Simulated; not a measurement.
# Ho2Te6, PBE: a self-consistent calculation at fixed positions

Program: an electronic-structure code (development build), plane waves with its own PAW datasets. The cell is a known structure type with other elements put in, then strained and with its atoms displaced. It was generated, and needn't be a real material.

## Input

Lengths are in Å, energies in eV and positions fractional. Keys for the starting density, mixing and convergence are left out.

```yaml
crystal:
  lattice:
    - [4.439406, -0.053302, -0.093874]
    - [2.377191, -13.185684, -0.355421]
    - [0.093907, -0.104444, -4.278507]
  atoms:
    - { symbol: Ho, position: [0.302051, 0.338348, 0.219375] }
    - { symbol: Ho, position: [0.635088, 0.661075, 0.746561] }
    - { symbol: Te, position: [0.19361, 0.604521, 0.263694] }
    - { symbol: Te, position: [0.816034, 0.409184, 0.717936] }
    - { symbol: Te, position: [0.912103, 0.137064, 0.208271] }
    - { symbol: Te, position: [0.062967, 0.879179, 0.766279] }
    - { symbol: Te, position: [0.437364, 0.133126, 0.805211] }
    - { symbol: Te, position: [0.623087, 0.836404, 0.289063] }
kpoints:
  mp_grid: { grid: [4, 2, 4], shift: [0.5, 0.5, 0.0] }
magnetization:
  spin_polarized: false
scf:
  occupations: { method: fermi_dirac }
  lower_state_search: "off"
hamiltonian:
  pseudopotentials: { kind: paw }
  xc: pbe
basis:
  ecutwfc: 420
```

## Result

- Free energy: -64519.6502 eV per cell, -8064.9563 eV per atom (its zero depends on the PAW datasets)
- Energy extrapolated to zero smearing: -64518.9357 eV per cell
- Valence electrons: 138
- k-points at the start of the run: 16
- Spin: not polarised

Electrons near each atom are the smooth valence density's integral over a sphere (radii in Å: Ho 1.40, Te 1.40). The spheres may overlap, only waves up to 11 Å⁻¹ are summed, and the values aren't ionic charges.

| Atom | Electrons |
|---|---|
| Ho 1 | 18.85 |
| Ho 2 | 18.90 |
| Te 3 | 14.16 |
| Te 4 | 14.16 |
| Te 5 | 14.07 |
| Te 6 | 13.97 |
| Te 7 | 14.07 |
| Te 8 | 14.05 |

Long-wave Fourier components of the smooth valence density, as its integral over the cell times exp(-iG·r), in electrons:

| h k l | d, Å | Re | Im |
|---|---|---|---|
| 0 1 0 | 13.145 | -7.21 | 1.73 |
| 0 2 0 | 6.572 | -16.3 | -2.26 |
| 1 1 0 | 4.390 | -9.50 | -0.81 |
| 0 3 0 | 4.382 | -0.33 | -4.29 |
| 1 0 0 | 4.358 | -5.44 | 1.96 |
| 0 0 1 | 4.272 | 4.80 | 0.12 |
| 0 1 1 | 4.120 | -6.94 | -7.24 |
| 0 1 -1 | 4.008 | 17.5 | -10.9 |
| 1 2 0 | 3.994 | 16.8 | 8.16 |
| 1 -1 0 | 3.922 | 16.7 | 7.11 |
| 0 2 1 | 3.662 | 3.19 | 1.81 |
| 0 2 -1 | 3.507 | -6.80 | -13.1 |
| 1 3 0 | 3.428 | 8.36 | -4.99 |
| 1 -2 0 | 3.353 | 9.31 | -9.67 |

This state isn't known to be the ground state.
